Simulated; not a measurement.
# Cu2Sn2, PBE: a self-consistent calculation at fixed positions

Program: an electronic-structure code (development build), plane waves with its own PAW datasets. The cell is strained, with displaced atoms. It was generated, and needn't be a real material.

## Input

Lengths are in Å, energies in eV and positions fractional. Keys for the starting density, mixing and convergence are left out.

```yaml
crystal:
  lattice:
    - [4.257074, 0.079656, -0.037284]
    - [-2.059552, 3.436374, 0.027274]
    - [-0.045257, 0.012099, 5.060909]
  atoms:
    - { symbol: Cu, position: [0.968248, 0.002998, 0.993924] }
    - { symbol: Cu, position: [0.005529, 0.997452, 0.493518] }
    - { symbol: Sn, position: [0.301181, 0.617672, 0.229225] }
    - { symbol: Sn, position: [0.703114, 0.340788, 0.753628] }
kpoints:
  mp_grid: { grid: [5, 5, 4], shift: [0.5, 0.5, 0.5] }
magnetization:
  spin_polarized: false
scf:
  occupations: { method: fermi_dirac }
  lower_state_search: "off"
hamiltonian:
  pseudopotentials: { kind: paw }
  xc: pbe
basis:
  ecutwfc: 420
```

## Result

- Free energy: -25298.4355 eV per cell, -6324.6089 eV per atom (its zero depends on the PAW datasets)
- Energy extrapolated to zero smearing: -25298.4084 eV per cell
- Valence electrons: 66
- k-points at the start of the run: 50
- Spin: not polarised

Electrons near each atom are the smooth valence density's integral over a sphere (radii in Å: Cu 1.40, Sn 1.40). The spheres may overlap, only waves up to 11 Å⁻¹ are summed, and the values aren't ionic charges.

| Atom | Electrons |
|---|---|
| Cu 1 | 18.88 |
| Cu 2 | 18.72 |
| Sn 3 | 12.32 |
| Sn 4 | 12.34 |

Long-wave Fourier components of the smooth valence density, as its integral over the cell times exp(-iG·r), in electrons:

| h k l | d, Å | Re | Im |
|---|---|---|---|
| 0 0 1 | 5.060 | 1.72 | 0.05 |
| 1 0 0 | 3.692 | 25.5 | 2.66 |
| 1 -1 0 | 3.567 | 21.0 | 4.04 |
| 0 1 0 | 3.474 | 19.3 | -1.59 |
| 1 0 -1 | 3.001 | 14.9 | 2.44 |
| 1 0 1 | 2.965 | -16.0 | 2.70 |
| 1 -1 -1 | 2.940 | -14.0 | 6.70 |
| 1 -1 1 | 2.892 | 12.1 | 2.66 |
| 0 1 1 | 2.871 | 10.9 | 1.49 |
| 0 1 -1 | 2.857 | -12.6 | -1.43 |
| 0 0 2 | 2.530 | 12.9 | 0.63 |
| 2 -1 0 | 2.127 | 33.5 | 2.10 |
| 1 0 -2 | 2.099 | 28.3 | -0.53 |
| 1 -1 -2 | 2.081 | 27.3 | -0.94 |

This state isn't known to be the ground state.
